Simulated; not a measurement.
# Sc2SO2, r2SCAN: a self-consistent calculation at fixed positions

Program: an electronic-structure code (development build), plane waves with its own PAW datasets. The cell is a known structure type with other elements put in, then strained and with its atoms displaced. It was generated, and needn't be a real material.

## Input

Lengths are in Å, energies in eV and positions fractional. Keys for the starting density, mixing and convergence are left out.

```yaml
crystal:
  lattice:
    - [1.971103, 3.359042, -0.027088]
    - [-1.905011, 3.320884, -0.003209]
    - [-0.041282, -0.03024, 6.631778]
  atoms:
    - { symbol: Sc, position: [0.339592, 0.352451, 0.324397] }
    - { symbol: Sc, position: [0.668056, 0.696822, 0.673287] }
    - { symbol: S, position: [0.951704, 0.987015, 0.02226] }
    - { symbol: O, position: [0.31062, 0.398211, 0.611631] }
    - { symbol: O, position: [0.677075, 0.700572, 0.365796] }
kpoints:
  mp_grid: { grid: [5, 5, 3], shift: [0.0, 0.5, 0.0] }
magnetization:
  spin_polarized: false
scf:
  occupations: { method: fermi_dirac, width: 0.0385 }
  lower_state_search: "off"
hamiltonian:
  pseudopotentials: { kind: paw }
  xc: r2scan
basis:
  ecutwfc: 500
```

## Result

- Free energy: -6333.4486 eV per cell, -1266.6897 eV per atom (its zero depends on the PAW datasets)
- Energy extrapolated to zero smearing: -6333.4486 eV per cell
- Valence electrons: 40
- k-points at the start of the run: 38
- Spin: not polarised

Electrons near each atom are the smooth valence density's integral over a sphere (radii in Å: Sc 1.40, S 1.32, O 0.95). The spheres may overlap, only waves up to 11 Å⁻¹ are summed, and the values aren't ionic charges.

| Atom | Electrons |
|---|---|
| Sc 1 | 9.72 |
| Sc 2 | 9.47 |
| S 3 | 5.22 |
| O 4 | 5.75 |
| O 5 | 5.71 |

Long-wave Fourier components of the smooth valence density, as the integral over the cell of the density times exp(-iG·r), in electrons:

| h k l | d, Å | Re | Im |
|---|---|---|---|
| 0 0 1 | 6.631 | -11.5 | -1.43 |
| 1 0 0 | 3.381 | -7.99 | 0.96 |
| 1 1 0 | 3.339 | -8.77 | 3.83 |
| 0 1 0 | 3.324 | -8.59 | 2.97 |
| 0 0 2 | 3.316 | -4.38 | -0.91 |
| 1 0 -1 | 3.031 | 11.9 | 0.83 |
| 1 0 1 | 2.994 | 4.55 | 1.50 |
| 1 1 -1 | 2.993 | 4.24 | -0.42 |
| 0 1 1 | 2.979 | 4.40 | -1.27 |
| 1 1 1 | 2.972 | 12.6 | -1.07 |
| 0 1 -1 | 2.964 | 13.5 | -0.96 |
| 1 0 -2 | 2.385 | 3.86 | 0.26 |
| 1 1 -2 | 2.363 | 4.85 | 1.65 |
| 0 1 2 | 2.354 | 5.05 | -0.56 |

This state isn't known to be the ground state.
